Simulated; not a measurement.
# Ni2SrSb2, a composed functional: a self-consistent calculation at fixed positions

Program: an electronic-structure code (development build), plane waves with its own PAW datasets. The cell is strained, with displaced atoms. It was generated, and needn't be a real material.

## Input

Lengths are in Å, energies in eV and positions fractional. Keys for the starting density, mixing and convergence are left out.

```yaml
crystal:
  lattice:
    - [0.006232, 4.387883, 0.013634]
    - [4.272844, 0.006232, 0.022415]
    - [2.11246, 2.180587, -5.188413]
  atoms:
    - { symbol: Ni, position: [0.769157, 0.247878, 0.503761] }
    - { symbol: Ni, position: [0.252632, 0.765428, 0.497916] }
    - { symbol: Sr, position: [0.005298, 0.013374, 0.982345] }
    - { symbol: Sb, position: [0.325209, 0.377232, 0.257809] }
    - { symbol: Sb, position: [0.635669, 0.638097, 0.758027] }
kpoints:
  mp_grid: { grid: [5, 5, 4], shift: [0.5, 0.5, 0.0] }
magnetization:
  spin_polarized: false
scf:
  occupations: { method: methfessel_paxton, width: 0.1384 }
  lower_state_search: "off"
hamiltonian:
  pseudopotentials: { kind: paw }
  xc: { exchange: r2scan, correlation: pbe }
basis:
  ecutwfc: 500
```

## Result

- Free energy: -28243.4828 eV per cell, -5648.6966 eV per atom (its zero depends on the PAW datasets)
- Energy extrapolated to zero smearing: -28243.4830 eV per cell
- Valence electrons: 76
- k-points at the start of the run: 51
- Spin: not polarised

Electrons near each atom are the smooth valence density's integral over a sphere (radii in Å: Ni 1.38, Sr 1.40, Sb 1.40). The spheres may overlap, only waves up to 11 Å⁻¹ are summed, and the values aren't ionic charges.

| Atom | Electrons |
|---|---|
| Ni 1 | 17.86 |
| Ni 2 | 17.77 |
| Sr 3 | 8.13 |
| Sb 4 | 13.50 |
| Sb 5 | 13.45 |

Long-wave Fourier components of the smooth valence density, as the integral over the cell of the density times exp(-iG·r), in electrons:

| h k l | d, Å | Re | Im |
|---|---|---|---|
| 0 0 1 | 5.206 | -25.3 | 0.99 |
| 1 0 0 | 4.053 | -4.35 | -1.81 |
| 1 0 1 | 4.034 | -14.0 | -0.68 |
| 0 1 0 | 3.967 | -6.95 | 0.13 |
| 0 1 1 | 3.938 | -10.7 | 1.75 |
| 1 1 1 | 3.066 | -5.16 | 3.63 |
| 1 -1 0 | 3.057 | -5.22 | 4.04 |
| 1 0 -1 | 2.730 | 16.5 | 1.80 |
| 1 0 2 | 2.714 | 15.4 | 0.78 |
| 0 1 -1 | 2.708 | 13.9 | -0.69 |
| 0 1 2 | 2.680 | 15.2 | -1.10 |
| 1 1 0 | 2.655 | 25.9 | -3.57 |
| 1 -1 1 | 2.640 | 31.6 | 0.10 |
| 1 -1 -1 | 2.632 | 26.9 | -1.34 |

This state isn't known to be the ground state. Spin polarisation was switched off, and a magnetic state may lie much lower.
